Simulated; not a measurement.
# AgHg, a composed functional: a self-consistent calculation at fixed positions

Program: an electronic-structure code (development build), plane waves with its own PAW datasets. The system is an isolated atom, molecule or cluster in a periodic box.

## Input

Lengths are in Å, energies in eV and positions fractional. Keys for the starting density, mixing and convergence are left out.

```yaml
crystal:
  lattice:
    - [11.04005, 0.0, 0.0]
    - [0.0, 11.406165, 0.0]
    - [0.0, 0.0, 10.988434]
  atoms:
    - { symbol: Ag, position: [0.931026, 0.390873, 0.097336] }
    - { symbol: Hg, position: [0.814323, 0.311671, 0.33449] }
kpoints:
  mp_grid: { grid: [1, 1, 1], shift: [0.0, 0.0, 0.0] }
magnetization:
  spin_polarized: false
scf:
  occupations: { method: fermi_dirac }
  lower_state_search: "off"
hamiltonian:
  pseudopotentials: { kind: paw }
  xc: { exchange: { b88: 0.78, rpbe: 0.22 }, correlation: pbe }
basis:
  ecutwfc: 420
```

## Result

- Free energy: -21453.8978 eV per cell, -10726.9489 eV per atom (its zero depends on the PAW datasets)
- Energy extrapolated to zero smearing: -21453.8285 eV per cell
- Valence electrons: 39
- k-points at the start of the run: 1
- Spin: not polarised

Electrons near each atom are the smooth valence density's integral over a sphere (radii in Å: Ag 1.40, Hg 1.40). The spheres may overlap, only waves up to 11 Å⁻¹ are summed, and the values aren't ionic charges.

| Atom | Electrons |
|---|---|
| Ag 1 | 17.82 |
| Hg 2 | 18.47 |

Long-wave Fourier components of the smooth valence density, as its integral over the cell times exp(-iG·r), in electrons:

| h k l | d, Å | Re | Im |
|---|---|---|---|
| 0 1 0 | 11.406 | -21.5 | -29.5 |
| 1 0 0 | 11.040 | 24.2 | 25.4 |
| 0 0 1 | 10.988 | 5.31 | -27.1 |
| 1 1 0 | 7.933 | 5.27 | -29.2 |
| 1 -1 0 | 7.933 | -35.8 | 4.75 |
| 0 1 1 | 7.914 | -29.0 | 13.4 |
| 0 1 -1 | 7.914 | 13.5 | -14.5 |
| 1 0 1 | 7.788 | 28.5 | -18.0 |
| 1 0 -1 | 7.788 | -9.43 | 13.0 |
| 1 1 1 | 6.432 | -32.3 | -12.7 |
| 1 1 -1 | 6.432 | 7.37 | 0.24 |
| 1 -1 1 | 6.432 | -1.87 | 28.3 |
| 1 -1 -1 | 6.432 | -7.32 | -21.6 |
| 0 2 0 | 5.703 | -9.08 | 28.6 |

This state isn't known to be the ground state.
